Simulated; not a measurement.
# Be4Li4Ti4O2, PBE +U: a self-consistent calculation at fixed positions

Program: an electronic-structure code (development build), plane waves with its own PAW datasets. The cell is a known structure type with other elements put in, at an estimated volume. It was generated, and needn't be a real material.

## Input

Lengths are in Å, energies in eV and positions fractional. Keys for the starting density, mixing and convergence are left out.

```yaml
crystal:
  lattice:
    - [3.40726484, 3.40726484, 0.0]
    - [-3.40726484, 3.40726484, 0.0]
    - [1.70363192, 1.70363192, -6.79300139]
  atoms:
    - { symbol: Be, position: [0.12149, 0.0, 0.75702] }
    - { symbol: Be, position: [0.62149, 0.5, 0.75702] }
    - { symbol: Be, position: [0.37851, 0.5, 0.24298] }
    - { symbol: Be, position: [0.87851, 0.0, 0.24298] }
    - { symbol: Li, position: [0.3188, 0.0, 0.3624] }
    - { symbol: Li, position: [0.8188, 0.5, 0.3624] }
    - { symbol: Li, position: [0.1812, 0.5, 0.6376] }
    - { symbol: Li, position: [0.6812, 0.0, 0.6376] }
    - { symbol: Ti, position: [0.25, 0.25, 0.0], spin: 1.0 }
    - { symbol: Ti, position: [0.75, 0.75, 0.0], spin: 1.0 }
    - { symbol: Ti, position: [0.25, 0.75, 0.0], spin: 1.0 }
    - { symbol: Ti, position: [0.75, 0.25, 0.0], spin: -1.0 }
    - { symbol: O, position: [0.0, 0.5, 0.0] }
    - { symbol: O, position: [0.5, 0.0, 0.0] }
kpoints:
  mp_grid: { grid: [4, 4, 3], shift: [0.0, 0.5, 0.5] }
magnetization:
  spin_polarized: true
scf:
  occupations: { method: methfessel_paxton, width: 0.0242 }
hamiltonian:
  pseudopotentials: { kind: paw }
  xc: pbe
  hubbard:
    projectors: all-electron-ortho-atomic
    sites: [{ species: Ti, l: d, u_eff: 5.51 }]
basis:
  ecutwfc: 420
```

## Result

- Free energy: -12290.7405 eV per cell, -877.9100 eV per atom (its zero depends on the PAW datasets)
- Energy extrapolated to zero smearing: -12290.7405 eV per cell
- Valence electrons: 80
- k-points at the start of the run: 24
- Spin: collinear, with every site's spin moment under 0.01 μB

Electrons near each atom are the smooth valence density's integral over a sphere (radii in Å: Be 1.31, Li 1.40, Ti 1.40, O 0.95). The spheres may overlap, only waves up to 11 Å⁻¹ are summed, and the values aren't ionic charges.

| Atom | Electrons |
|---|---|
| Be 1 | 2.08 |
| Be 2 | 2.08 |
| Be 3 | 2.08 |
| Be 4 | 2.08 |
| Li 5 | 2.84 |
| Li 6 | 2.84 |
| Li 7 | 2.84 |
| Li 8 | 2.84 |
| Ti 9 | 13.24 |
| Ti 10 | 13.24 |
| Ti 11 | 13.24 |
| Ti 12 | 13.24 |
| O 13 | 6.42 |
| O 14 | 6.42 |

Long-wave Fourier components of the smooth valence density, as its integral over the cell times exp(-iG·r), in electrons:

| h k l | d, Å | Re | Im |
|---|---|---|---|
| 0 0 1 | 6.793 | 47.6 | 0.00 |
| 0 0 2 | 3.397 | 37.3 | 0.00 |
| 1 1 0 | 3.305 | -10.1 | 0.00 |
| 1 1 1 | 3.305 | -10.1 | 0.00 |
| 1 -1 0 | 3.305 | -10.1 | 0.00 |
| 1 -1 1 | 3.305 | -10.1 | 0.00 |
| 1 1 2 | 2.723 | -2.29 | 0.00 |
| 1 1 -1 | 2.723 | -2.29 | 0.00 |
| 1 -1 2 | 2.723 | -2.29 | 0.00 |
| 1 -1 -1 | 2.723 | -2.29 | 0.00 |
| 2 0 1 | 2.409 | -9.06 | 0.00 |
| 0 2 0 | 2.409 | -9.04 | 0.00 |
| 0 2 1 | 2.271 | -19.1 | 0.00 |
| 0 2 -1 | 2.271 | -19.1 | 0.00 |

This state isn't known to be the ground state.
